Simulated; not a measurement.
# Ta2O5, PBEsol with spin-orbit coupling: a self-consistent calculation at fixed positions

Program: an electronic-structure code (development build), plane waves with its own PAW datasets. The cell is strained, with displaced atoms. It was generated, and needn't be a real material.

## Input

Lengths are in Å, energies in eV and positions fractional. Keys for the starting density, mixing and convergence are left out.

```yaml
crystal:
  lattice:
    - [2.66252999, 2.39125354, 0.00599723]
    - [2.69963612, -2.43251399, -8.029e-05]
    - [1.86984569, -0.02162811, -5.64847494]
  atoms:
    - { symbol: Ta, position: [0.19690236, 0.23222316, 0.72158986] }
    - { symbol: Ta, position: [0.75138166, 0.77620666, 0.26348146] }
    - { symbol: O, position: [0.31903132, 0.00759742, 0.06591747] }
    - { symbol: O, position: [0.99979833, 0.63475015, 0.91531487] }
    - { symbol: O, position: [0.7616915, 0.43553912, 0.66532404] }
    - { symbol: O, position: [0.58612072, 0.25339702, 0.32680228] }
    - { symbol: O, position: [0.1974275, 0.80835803, 0.48673622] }
kpoints:
  mp_grid: { grid: [5, 5, 3], shift: [0.5, 0.5, 0.5] }
magnetization:
  noncollinear: true
  spin_orbit: true
scf:
  occupations: { method: methfessel_paxton, width: 0.1727 }
hamiltonian:
  pseudopotentials: { kind: paw_fr }
  xc: pbesol
basis:
  ecutwfc: 420
```

## Result

- Free energy: -22463.4420 eV per cell, -3209.0631 eV per atom (its zero depends on the PAW datasets)
- Energy extrapolated to zero smearing: -22463.4420 eV per cell
- Valence electrons: 56
- k-points at the start of the run: 38
- Spin: spinor wavefunctions, with every site's spin moment under 0.01 μB

Electrons near each atom are the smooth valence density's integral over a sphere (radii in Å: Ta 1.40, O 0.95). The spheres may overlap, only waves up to 11 Å⁻¹ are summed, and the values aren't ionic charges.

| Atom | Electrons |
|---|---|
| Ta 1 | 11.84 |
| Ta 2 | 11.53 |
| O 3 | 5.68 |
| O 4 | 5.69 |
| O 5 | 5.92 |
| O 6 | 5.85 |
| O 7 | 5.73 |

Long-wave Fourier components of the smooth valence density, as its integral over the cell times exp(-iG·r), in electrons:

| h k l | d, Å | Re | Im |
|---|---|---|---|
| 0 0 1 | 5.651 | -3.63 | -0.14 |
| 0 1 0 | 3.526 | 0.82 | 1.11 |
| 1 0 0 | 3.478 | 3.05 | -1.31 |
| 0 1 1 | 3.337 | 11.7 | -5.46 |
| 1 0 1 | 3.289 | 11.5 | 6.78 |
| 0 0 2 | 2.825 | -6.75 | 0.02 |
| 0 1 -1 | 2.735 | -5.91 | 8.85 |
| 1 0 -1 | 2.716 | -5.67 | -10.2 |
| 1 1 1 | 2.653 | -1.95 | -1.09 |
| 1 1 0 | 2.546 | -6.84 | -2.47 |
| 0 1 2 | 2.486 | -0.98 | 5.89 |
| 1 0 2 | 2.463 | -0.66 | -8.40 |
| 1 -1 0 | 2.412 | -0.95 | -13.5 |
| 1 1 2 | 2.279 | -3.19 | 0.96 |

This state isn't known to be the ground state.
